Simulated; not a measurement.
# Bi2HoBrO4, BLYP: a self-consistent calculation at fixed positions

Program: an electronic-structure code (development build), plane waves with its own PAW datasets. The cell is disordered. It was generated, and needn't be a real material.

## Input

Lengths are in Å, energies in eV and positions fractional. Keys for the starting density, mixing and convergence are left out.

```yaml
crystal:
  lattice:
    - [5.675202, 0.083738, -0.239864]
    - [0.299821, 5.057329, -0.064203]
    - [-0.134673, 0.168407, 5.381766]
  atoms:
    - { symbol: Bi, position: [0.080505, 0.84766, 0.576276] }
    - { symbol: Bi, position: [0.554793, 0.078833, 0.476205] }
    - { symbol: Ho, position: [0.903205, 0.351674, 0.926499] }
    - { symbol: Br, position: [0.420663, 0.055363, 0.964402] }
    - { symbol: O, position: [0.483088, 0.494659, 0.214676] }
    - { symbol: O, position: [0.759244, 0.698745, 0.281269] }
    - { symbol: O, position: [0.195319, 0.404297, 0.38477] }
    - { symbol: O, position: [0.052882, 0.837795, 0.109732] }
kpoints:
  mp_grid: { grid: [3, 4, 4], shift: [0.0, 0.0, 0.5] }
magnetization:
  spin_polarized: false
scf:
  occupations: { method: fermi_dirac }
  lower_state_search: "off"
hamiltonian:
  pseudopotentials: { kind: paw }
  xc: blyp
basis:
  ecutwfc: 420
```

## Result

- Free energy: -41253.8978 eV per cell, -5156.7372 eV per atom (its zero depends on the PAW datasets)
- Energy extrapolated to zero smearing: -41253.5118 eV per cell
- Valence electrons: 82
- k-points at the start of the run: 24
- Spin: not polarised

Electrons near each atom are the smooth valence density's integral over a sphere (radii in Å: Bi 1.40, Ho 1.40, Br 1.40, O 0.95). The spheres may overlap, only waves up to 11 Å⁻¹ are summed, and the values aren't ionic charges.

| Atom | Electrons |
|---|---|
| Bi 1 | 12.70 |
| Bi 2 | 12.74 |
| Ho 3 | 18.77 |
| Br 4 | 6.17 |
| O 5 | 5.33 |
| O 6 | 5.40 |
| O 7 | 5.39 |
| O 8 | 5.41 |

Long-wave Fourier components of the smooth valence density, as its integral over the cell times exp(-iG·r), in electrons:

| h k l | d, Å | Re | Im |
|---|---|---|---|
| 1 0 0 | 5.652 | 11.2 | 3.67 |
| 0 0 1 | 5.373 | -0.90 | -5.30 |
| 0 1 0 | 5.051 | 2.43 | -5.17 |
| 1 0 -1 | 4.034 | 11.5 | -2.54 |
| 1 1 0 | 3.917 | -2.29 | 0.95 |
| 1 0 1 | 3.768 | 9.96 | 18.7 |
| 0 1 1 | 3.722 | -6.55 | -4.66 |
| 0 1 -1 | 3.640 | -20.1 | -15.6 |
| 1 -1 0 | 3.632 | -13.5 | -10.1 |
| 1 1 -1 | 3.211 | -5.78 | -25.4 |
| 1 1 1 | 3.120 | 11.4 | -17.8 |
| 1 -1 -1 | 3.096 | -7.25 | 18.4 |
| 1 -1 1 | 2.929 | -5.53 | -10.4 |
| 2 0 0 | 2.826 | 15.5 | -0.33 |

This state isn't known to be the ground state.
